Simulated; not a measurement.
# Co2Sc4, r2SCAN: a self-consistent calculation at fixed positions

Program: an electronic-structure code (development build), plane waves with its own PAW datasets. The cell is strained, with displaced atoms. It was generated, and needn't be a real material.

## Input

Lengths are in Å, energies in eV and positions fractional. Keys for the starting density, mixing and convergence are left out.

```yaml
crystal:
  lattice:
    - [-3.259118, 3.252217, 2.821196]
    - [3.254711, -3.242654, 2.80534]
    - [3.234814, 3.218351, -2.810342]
  atoms:
    - { symbol: Co, position: [0.23073, 0.270391, 0.044786] }
    - { symbol: Co, position: [0.707476, 0.726303, 0.977574] }
    - { symbol: Sc, position: [0.639107, 0.107646, 0.822087] }
    - { symbol: Sc, position: [0.165221, 0.306604, 0.446464] }
    - { symbol: Sc, position: [0.288177, 0.820757, 0.175305] }
    - { symbol: Sc, position: [0.850006, 0.698149, 0.514963] }
kpoints:
  mp_grid: { grid: [4, 4, 4], shift: [0.0, 0.5, 0.0] }
magnetization:
  spin_polarized: false
scf:
  occupations: { method: fermi_dirac }
  lower_state_search: "off"
hamiltonian:
  pseudopotentials: { kind: paw }
  xc: r2scan
basis:
  ecutwfc: 500
```

## Result

- Free energy: -18825.4970 eV per cell, -3137.5828 eV per atom (its zero depends on the PAW datasets)
- Energy extrapolated to zero smearing: -18825.3863 eV per cell
- Valence electrons: 78
- k-points at the start of the run: 32
- Spin: not polarised

Electrons near each atom are the smooth valence density's integral over a sphere (radii in Å: Co 1.39, Sc 1.40). The spheres may overlap, only waves up to 11 Å⁻¹ are summed, and the values aren't ionic charges.

| Atom | Electrons |
|---|---|
| Co 1 | 16.74 |
| Co 2 | 16.62 |
| Sc 3 | 9.53 |
| Sc 4 | 9.70 |
| Sc 5 | 9.51 |
| Sc 6 | 9.43 |

Long-wave Fourier components of the smooth valence density, as its integral over the cell times exp(-iG·r), in electrons:

| h k l | d, Å | Re | Im |
|---|---|---|---|
| 1 -1 0 | 4.599 | 23.0 | 5.09 |
| 0 0 1 | 4.565 | 20.2 | -4.01 |
| 1 0 -1 | 4.254 | 7.70 | 4.18 |
| 1 0 0 | 4.253 | -0.33 | -2.53 |
| 0 1 0 | 4.248 | 0.34 | 2.26 |
| 0 1 -1 | 4.239 | 3.88 | -2.44 |
| 1 -1 -1 | 3.245 | 11.0 | 8.02 |
| 1 -1 1 | 3.235 | 12.0 | 2.33 |
| 1 1 -1 | 2.813 | -1.21 | -3.68 |
| 2 -1 -1 | 2.587 | -13.9 | 2.30 |
| 2 -1 0 | 2.584 | 13.5 | -0.23 |
| 1 -2 0 | 2.581 | -23.2 | 1.21 |
| 1 -2 1 | 2.577 | 13.6 | 0.62 |
| 0 1 1 | 2.572 | 3.86 | 3.07 |

This state isn't known to be the ground state.
